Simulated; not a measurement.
# Ni2O8S2, PBE: a self-consistent calculation at fixed positions

Program: an electronic-structure code (development build), plane waves with its own PAW datasets. The cell is strained, with displaced atoms. It was generated, and needn't be a real material.

## Input

Lengths are in Å, energies in eV and positions fractional. Keys for the starting density, mixing and convergence are left out.

```yaml
crystal:
  lattice:
    - [2.461729, 3.982131, -0.017645]
    - [2.461629, -3.982065, 0.04697]
    - [-0.036055, 0.052223, -6.181632]
  atoms:
    - { symbol: Ni, position: [0.953026, 0.981651, 0.977664] }
    - { symbol: Ni, position: [0.027115, 0.002349, 0.492143] }
    - { symbol: O, position: [0.311419, 0.788521, 0.005351] }
    - { symbol: O, position: [0.754887, 0.242663, 0.467731] }
    - { symbol: O, position: [0.797137, 0.263584, 0.034633] }
    - { symbol: O, position: [0.248147, 0.761484, 0.555273] }
    - { symbol: S, position: [0.369472, 0.618755, 0.732078] }
    - { symbol: S, position: [0.694624, 0.347471, 0.239229] }
    - { symbol: O, position: [0.715814, 0.726223, 0.718245] }
    - { symbol: O, position: [0.298421, 0.242811, 0.250568] }
    - { symbol: O, position: [0.802987, 0.742055, 0.212043] }
    - { symbol: O, position: [0.17691, 0.264387, 0.742111] }
kpoints:
  mp_grid: { grid: [4, 4, 3], shift: [0.0, 0.5, 0.5] }
magnetization:
  spin_polarized: false
scf:
  occupations: { method: fermi_dirac }
  lower_state_search: "off"
hamiltonian:
  pseudopotentials: { kind: paw }
  xc: pbe
basis:
  ecutwfc: 420
```

## Result

- Free energy: -18009.7706 eV per cell, -1500.8142 eV per atom (its zero depends on the PAW datasets)
- Energy extrapolated to zero smearing: -18009.6447 eV per cell
- Valence electrons: 96
- k-points at the start of the run: 24
- Spin: not polarised

Electrons near each atom are the smooth valence density's integral over a sphere (radii in Å: Ni 1.38, O 0.95, S 1.32). The spheres may overlap, only waves up to 11 Å⁻¹ are summed, and the values aren't ionic charges.

| Atom | Electrons |
|---|---|
| Ni 1 | 18.47 |
| Ni 2 | 18.21 |
| O 3 | 5.47 |
| O 4 | 5.76 |
| O 5 | 5.99 |
| O 6 | 5.88 |
| S 7 | 8.68 |
| S 8 | 8.19 |
| O 9 | 5.98 |
| O 10 | 5.69 |
| O 11 | 5.76 |
| O 12 | 5.99 |

Long-wave Fourier components of the smooth valence density, as its integral over the cell times exp(-iG·r), in electrons:

| h k l | d, Å | Re | Im |
|---|---|---|---|
| 0 0 1 | 6.181 | -0.08 | 0.82 |
| 1 0 0 | 4.188 | 27.0 | 2.92 |
| 0 1 0 | 4.187 | 25.9 | 0.99 |
| 1 -1 0 | 3.982 | 26.3 | 2.07 |
| 0 1 -1 | 3.497 | 8.17 | 2.26 |
| 1 0 -1 | 3.469 | -7.43 | 6.10 |
| 1 0 1 | 3.465 | 6.32 | 8.19 |
| 0 1 1 | 3.437 | -7.61 | 2.02 |
| 1 -1 1 | 3.373 | -11.5 | 8.50 |
| 1 -1 -1 | 3.322 | 10.2 | 2.16 |
| 0 0 2 | 3.090 | 21.2 | -3.22 |
| 0 1 -2 | 2.509 | 22.8 | -3.64 |
| 1 0 -2 | 2.488 | 24.4 | -2.06 |
| 1 0 2 | 2.485 | 23.0 | 5.69 |

This state isn't known to be the ground state.
